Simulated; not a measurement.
# O2Cs2Pd2, a composed functional: a self-consistent calculation at fixed positions

Program: an electronic-structure code (development build), plane waves with its own PAW datasets. The cell is a known structure type with other elements put in, at an estimated volume. It was generated, and needn't be a real material.

## Input

Lengths are in Å, energies in eV and positions fractional. Keys for the starting density, mixing and convergence are left out.

```yaml
crystal:
  lattice:
    - [-5.1962786, 0.0, 0.0]
    - [0.0, 0.0, 6.02690672]
    - [0.0, 5.22999381, 3.01345285]
  atoms:
    - { symbol: O, position: [0.75, 0.1337, 0.7342] }
    - { symbol: O, position: [0.25, 0.8679, 0.2658] }
    - { symbol: Cs, position: [0.75, 0.6725, 0.655] }
    - { symbol: Cs, position: [0.25, 0.3275, 0.345] }
    - { symbol: Pd, position: [0.0, 0.0062, 0.0], spin: 1.0 }
    - { symbol: Pd, position: [0.5, 0.0062, 0.0], spin: 1.0 }
kpoints:
  mp_grid: { grid: [2, 2, 2], shift: [0, 0, 0] }
magnetization:
  spin_polarized: true
scf:
  occupations: { method: fermi_dirac }
hamiltonian:
  pseudopotentials: { kind: paw }
  xc:
    exchange: hjs_pbesol
    correlation: pbesol
    exx: { coeff: 0.211, omega: 0.268 }
basis:
  ecutwfc: 420
```

## Result

The hybrid ran on the mesh above. Its free energy and density were then corrected to a 4×4×4 mesh, by adding the change that a PBEsol run showed between the two meshes.

- Free energy: -26189.9233 eV per cell, -4364.9872 eV per atom (its zero depends on the PAW datasets)
- Valence electrons: 66
- k-points at the start of the run: 6
- Spin: collinear, with every site's spin moment under 0.01 μB

Electrons near each atom are the smooth valence density's integral over a sphere (radii in Å: O 0.95, Cs 1.40, Pd 1.40). The spheres may overlap, only waves up to 11 Å⁻¹ are summed, and the values aren't ionic charges.

| Atom | Electrons |
|---|---|
| O 1 | 5.68 |
| O 2 | 5.68 |
| Cs 3 | 6.69 |
| Cs 4 | 6.69 |
| Pd 5 | 17.75 |
| Pd 6 | 17.75 |

Long-wave Fourier components of the smooth valence density, as its integral over the cell times exp(-iG·r), in electrons:

| h k l | d, Å | Re | Im |
|---|---|---|---|
| 0 0 1 | 5.230 | 22.9 | 0.00 |
| 0 1 0 | 5.222 | 32.7 | -1.25 |
| 0 1 1 | 5.222 | 32.7 | -1.25 |
| 1 0 1 | 3.686 | -16.9 | 0.00 |
| 1 0 -1 | 3.686 | 16.9 | 0.00 |
| 1 1 0 | 3.683 | -0.08 | -0.03 |
| 1 1 1 | 3.683 | 0.08 | 0.03 |
| 1 -1 0 | 3.683 | 0.08 | -0.03 |
| 1 -1 -1 | 3.683 | -0.08 | 0.03 |
| 0 1 2 | 3.018 | 22.0 | -0.88 |
| 0 1 -1 | 3.018 | 22.0 | -0.88 |
| 0 2 1 | 3.014 | 37.9 | -1.89 |
| 0 0 2 | 2.615 | 11.2 | 0.00 |
| 0 2 0 | 2.611 | 17.0 | -1.58 |

This state isn't known to be the ground state.
